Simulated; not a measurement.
# HoCa7F16, PBE +U: a self-consistent calculation at fixed positions

Program: an electronic-structure code (development build), plane waves with its own PAW datasets. The cell is a crystal's, with a point defect. It was generated, and needn't be a real material.

## Input

Lengths are in Å, energies in eV and positions fractional. Keys for the starting density, mixing and convergence are left out.

```yaml
crystal:
  lattice:
    - [0.0, 5.51800696, 5.51800696]
    - [5.51800696, 0.0, 5.51800696]
    - [5.51800696, 5.51800696, 0.0]
  atoms:
    - { symbol: Ho, position: [0.0, 0.0, 0.0], spin: 4.0 }
    - { symbol: Ca, position: [0.0, 0.0, 0.5] }
    - { symbol: Ca, position: [0.0, 0.5, 0.0] }
    - { symbol: Ca, position: [0.0, 0.5, 0.5] }
    - { symbol: Ca, position: [0.5, 0.0, 0.0] }
    - { symbol: Ca, position: [0.5, 0.0, 0.5] }
    - { symbol: Ca, position: [0.5, 0.5, 0.0] }
    - { symbol: Ca, position: [0.5, 0.5, 0.5] }
    - { symbol: F, position: [0.131589332, 0.131589332, 0.131589332] }
    - { symbol: F, position: [0.131589332, 0.131589332, 0.605232003] }
    - { symbol: F, position: [0.131589332, 0.605232003, 0.131589332] }
    - { symbol: F, position: [0.125, 0.625, 0.625] }
    - { symbol: F, position: [0.605232003, 0.131589332, 0.131589332] }
    - { symbol: F, position: [0.625, 0.125, 0.625] }
    - { symbol: F, position: [0.625, 0.625, 0.125] }
    - { symbol: F, position: [0.625, 0.625, 0.625] }
    - { symbol: F, position: [0.375, 0.375, 0.375] }
    - { symbol: F, position: [0.375, 0.375, 0.875] }
    - { symbol: F, position: [0.375, 0.875, 0.375] }
    - { symbol: F, position: [0.394767997, 0.868410668, 0.868410668] }
    - { symbol: F, position: [0.875, 0.375, 0.375] }
    - { symbol: F, position: [0.868410668, 0.394767997, 0.868410668] }
    - { symbol: F, position: [0.868410668, 0.868410668, 0.394767997] }
    - { symbol: F, position: [0.868410668, 0.868410668, 0.868410668] }
kpoints:
  mp_grid: { grid: [3, 3, 3], shift: [0.0, 0.0, 0.0] }
magnetization:
  spin_polarized: true
scf:
  occupations: { method: fermi_dirac, width: 0.0105 }
hamiltonian:
  pseudopotentials: { kind: paw }
  xc: pbe
  hubbard:
    projectors: all-electron-ortho-atomic
    sites: [{ species: Ho, l: f, u_eff: 2.15 }]
basis:
  ecutwfc: 420
total_charge: 1
```

## Result

- Free energy: -37027.1955 eV per cell, -1542.7998 eV per atom (its zero depends on the PAW datasets)
- Energy extrapolated to zero smearing: -37027.1955 eV per cell
- Valence electrons: 202
- k-points at the start of the run: 14 (the crystal's symmetry wasn't imposed)
- Spin: collinear

Electrons near each atom are the smooth valence density's integral over a sphere (radii in Å: Ho 1.40, Ca 1.40, F 0.96). The spheres may overlap, only waves up to 11 Å⁻¹ are summed, and the values aren't ionic charges. The spin moments are the program's own, from other spheres that don't overlap.

| Atom | Electrons | Spin moment, μB |
|---|---|---|
| Ho 1 | 18.40 | 3.93 |
| Ca 2 | 8.49 | 0.00 |
| Ca 3 | 8.49 | 0.00 |
| Ca 4 | 8.49 | 0.00 |
| Ca 5 | 8.49 | 0.00 |
| Ca 6 | 8.49 | 0.00 |
| Ca 7 | 8.49 | 0.00 |
| Ca 8 | 8.46 | 0.00 |
| F 9 | 6.72 | 0.00 |
| F 10 | 6.72 | 0.00 |
| F 11 | 6.72 | 0.00 |
| F 12 | 6.73 | 0.00 |
| F 13 | 6.72 | 0.00 |
| F 14 | 6.73 | 0.00 |
| F 15 | 6.73 | 0.00 |
| F 16 | 6.73 | 0.00 |
| F 17 | 6.73 | 0.00 |
| F 18 | 6.73 | 0.00 |
| F 19 | 6.73 | 0.00 |
| F 20 | 6.72 | 0.00 |
| F 21 | 6.73 | 0.00 |
| F 22 | 6.72 | 0.00 |
| F 23 | 6.72 | 0.00 |
| F 24 | 6.72 | 0.00 |

Eigenvalues of the Hubbard occupation matrices (spin up; spin down):

- Ho 1 4f: 1.00 1.00 1.00 1.00 1.00 1.00 1.00; 0.01 0.01 0.01 0.04 1.00 1.00 1.00

Long-wave Fourier components of the smooth valence density, as its integral over the cell times exp(-iG·r), in electrons:

| h k l | d, Å | Re | Im |
|---|---|---|---|
| 0 0 1 | 6.372 | 7.36 | 0.00 |
| 0 1 0 | 6.372 | 7.36 | 0.00 |
| 1 0 0 | 6.372 | 7.36 | 0.00 |
| 1 1 1 | 6.372 | 7.36 | 0.00 |
| 0 1 1 | 5.518 | 5.15 | 0.00 |
| 1 0 1 | 5.518 | 5.15 | 0.00 |
| 1 1 0 | 5.518 | 5.15 | 0.00 |
| 0 1 -1 | 3.902 | 9.01 | 0.00 |
| 1 0 -1 | 3.902 | 9.01 | 0.00 |
| 1 1 2 | 3.902 | 9.01 | 0.00 |
| 1 -1 0 | 3.902 | 9.01 | 0.00 |
| 1 2 1 | 3.902 | 9.01 | 0.00 |
| 2 1 1 | 3.902 | 9.01 | 0.00 |
| 0 1 2 | 3.328 | 7.83 | 0.00 |

This state isn't known to be the ground state. An open f shell has many self-consistent states, and a run often ends in a higher one.
